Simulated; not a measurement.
# Cu2As2O7, a composed functional: a self-consistent calculation at fixed positions

Program: an electronic-structure code (development build), plane waves with its own PAW datasets. The cell matches entry 4505378 of the Crystallography Open Database, at 0.981 times its volume per atom.

## Input

Lengths are in Å, energies in eV and positions fractional. Keys for the starting density, mixing and convergence are left out.

```yaml
crystal:
  lattice:
    - [3.52619424, 4.11184837, 0.0]
    - [3.52619424, -4.11184837, 0.0]
    - [1.66994384, 0.0, -4.53729456]
  atoms:
    - { symbol: Cu, position: [0.314, 0.686, 0.5] }
    - { symbol: Cu, position: [0.686, 0.314, 0.5] }
    - { symbol: As, position: [0.204, 0.204, 0.095] }
    - { symbol: As, position: [0.796, 0.796, 0.905] }
    - { symbol: O, position: [0.0, 0.0, 0.0] }
    - { symbol: O, position: [0.397, 0.397, 0.762] }
    - { symbol: O, position: [0.603, 0.603, 0.238] }
    - { symbol: O, position: [0.39, 0.06, 0.303] }
    - { symbol: O, position: [0.94, 0.61, 0.697] }
    - { symbol: O, position: [0.61, 0.94, 0.697] }
    - { symbol: O, position: [0.06, 0.39, 0.303] }
kpoints:
  mp_grid: { grid: [4, 4, 4], shift: [0.0, 0.0, 0.0] }
magnetization:
  spin_polarized: false
scf:
  occupations: { method: gaussian, width: 0.0422 }
  lower_state_search: "off"
hamiltonian:
  pseudopotentials: { kind: paw }
  xc: { exchange: slater, correlation: lda }
basis:
  ecutwfc: 420
```

## Result

- Free energy: -26537.0738 eV per cell, -2412.4613 eV per atom (its zero depends on the PAW datasets)
- Energy extrapolated to zero smearing: -26537.0688 eV per cell
- Valence electrons: 110
- k-points at the start of the run: 24
- Spin: not polarised

Electrons near each atom are the smooth valence density's integral over a sphere (radii in Å: Cu 1.40, As 1.40, O 0.95). The spheres may overlap, only waves up to 11 Å⁻¹ are summed, and the values aren't ionic charges.

| Atom | Electrons |
|---|---|
| Cu 1 | 18.92 |
| Cu 2 | 18.92 |
| As 3 | 16.56 |
| As 4 | 16.56 |
| O 5 | 5.99 |
| O 6 | 5.75 |
| O 7 | 5.75 |
| O 8 | 5.67 |
| O 9 | 5.67 |
| O 10 | 5.67 |
| O 11 | 5.67 |

Long-wave Fourier components of the smooth valence density, as its integral over the cell times exp(-iG·r), in electrons:

| h k l | d, Å | Re | Im |
|---|---|---|---|
| 0 1 0 | 5.156 | -7.76 | 0.00 |
| 1 0 0 | 5.156 | -7.76 | 0.00 |
| 0 0 1 | 4.537 | -14.2 | 0.00 |
| 1 -1 0 | 4.112 | 6.05 | 0.00 |
| 0 1 1 | 3.978 | 5.94 | 0.00 |
| 1 0 1 | 3.978 | 5.94 | 0.00 |
| 1 1 0 | 3.309 | 1.99 | 0.00 |
| 1 1 1 | 3.264 | -54.1 | 0.00 |
| 1 -1 1 | 3.047 | 44.4 | 0.00 |
| 1 -1 -1 | 3.047 | 44.4 | 0.00 |
| 0 1 -1 | 3.026 | 33.1 | 0.00 |
| 1 0 -1 | 3.026 | 33.1 | 0.00 |
| 0 2 0 | 2.578 | -20.2 | 0.00 |
| 2 0 0 | 2.578 | -20.2 | 0.00 |

This state isn't known to be the ground state.
